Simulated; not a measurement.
# Eu3Ga4Pd4, PBE: a self-consistent calculation at fixed positions

Program: an electronic-structure code (development build), plane waves with its own PAW datasets. The cell is a known structure type with other elements put in, then strained and with its atoms displaced. It was generated, and needn't be a real material.

## Input

Lengths are in Å, energies in eV and positions fractional. Keys for the starting density, mixing and convergence are left out.

```yaml
crystal:
  lattice:
    - [-3.999819, 3.93557, 3.874945]
    - [4.01395, -3.941409, 3.894915]
    - [3.840858, 3.782448, -3.880784]
  atoms:
    - { symbol: Eu, position: [0.978993, 0.492054, 0.495235] }
    - { symbol: Eu, position: [0.526373, 0.006986, 0.53083] }
    - { symbol: Eu, position: [0.496002, 0.487132, 0.985408] }
    - { symbol: Ga, position: [0.556796, 0.561051, 0.590878] }
    - { symbol: Ga, position: [0.388046, 0.986344, 0.967358] }
    - { symbol: Ga, position: [0.007475, 0.023522, 0.435888] }
    - { symbol: Ga, position: [0.03047, 0.433488, 0.014802] }
    - { symbol: Pd, position: [0.258088, 0.268112, 0.245079] }
    - { symbol: Pd, position: [0.740065, 0.958706, 0.991555] }
    - { symbol: Pd, position: [0.994633, 0.024048, 0.76934] }
    - { symbol: Pd, position: [0.984369, 0.754648, 0.989712] }
kpoints:
  mp_grid: { grid: [4, 3, 4], shift: [0.5, 0.0, 0.5] }
magnetization:
  spin_polarized: false
scf:
  occupations: { method: fermi_dirac }
  lower_state_search: "off"
hamiltonian:
  pseudopotentials: { kind: paw }
  xc: pbe
basis:
  ecutwfc: 420
```

## Result

- Free energy: -69308.8642 eV per cell, -6300.8058 eV per atom (its zero depends on the PAW datasets)
- Energy extrapolated to zero smearing: -69307.5408 eV per cell
- Valence electrons: 175
- k-points at the start of the run: 24
- Spin: not polarised

Electrons near each atom are the smooth valence density's integral over a sphere (radii in Å: Eu 1.40, Ga 1.40, Pd 1.40). The spheres may overlap, only waves up to 11 Å⁻¹ are summed, and the values aren't ionic charges.

| Atom | Electrons |
|---|---|
| Eu 1 | 14.72 |
| Eu 2 | 14.70 |
| Eu 3 | 14.76 |
| Ga 4 | 12.51 |
| Ga 5 | 12.04 |
| Ga 6 | 12.16 |
| Ga 7 | 12.12 |
| Pd 8 | 17.61 |
| Pd 9 | 17.49 |
| Pd 10 | 17.57 |
| Pd 11 | 17.45 |

Long-wave Fourier components of the smooth valence density, as its integral over the cell times exp(-iG·r), in electrons:

| h k l | d, Å | Re | Im |
|---|---|---|---|
| 1 -1 0 | 5.617 | 26.7 | 4.90 |
| 0 1 0 | 5.532 | 17.2 | -1.74 |
| 1 0 -1 | 5.512 | 22.1 | 0.15 |
| 0 1 -1 | 5.478 | 21.1 | 0.43 |
| 1 0 0 | 5.470 | 18.9 | -0.32 |
| 0 0 1 | 5.393 | 22.5 | 8.22 |
| 1 -1 -1 | 3.925 | 6.16 | -1.83 |
| 1 1 -1 | 3.885 | -8.59 | 0.14 |
| 1 -1 1 | 3.857 | 6.53 | -2.30 |
| 1 -2 0 | 3.239 | -10.3 | 13.7 |
| 2 -1 -1 | 3.230 | -6.85 | 2.38 |
| 1 -2 1 | 3.209 | -9.51 | -1.76 |
| 2 -1 0 | 3.202 | -11.5 | -5.27 |
| 0 2 -1 | 3.201 | -18.2 | -2.93 |

This state isn't known to be the ground state.
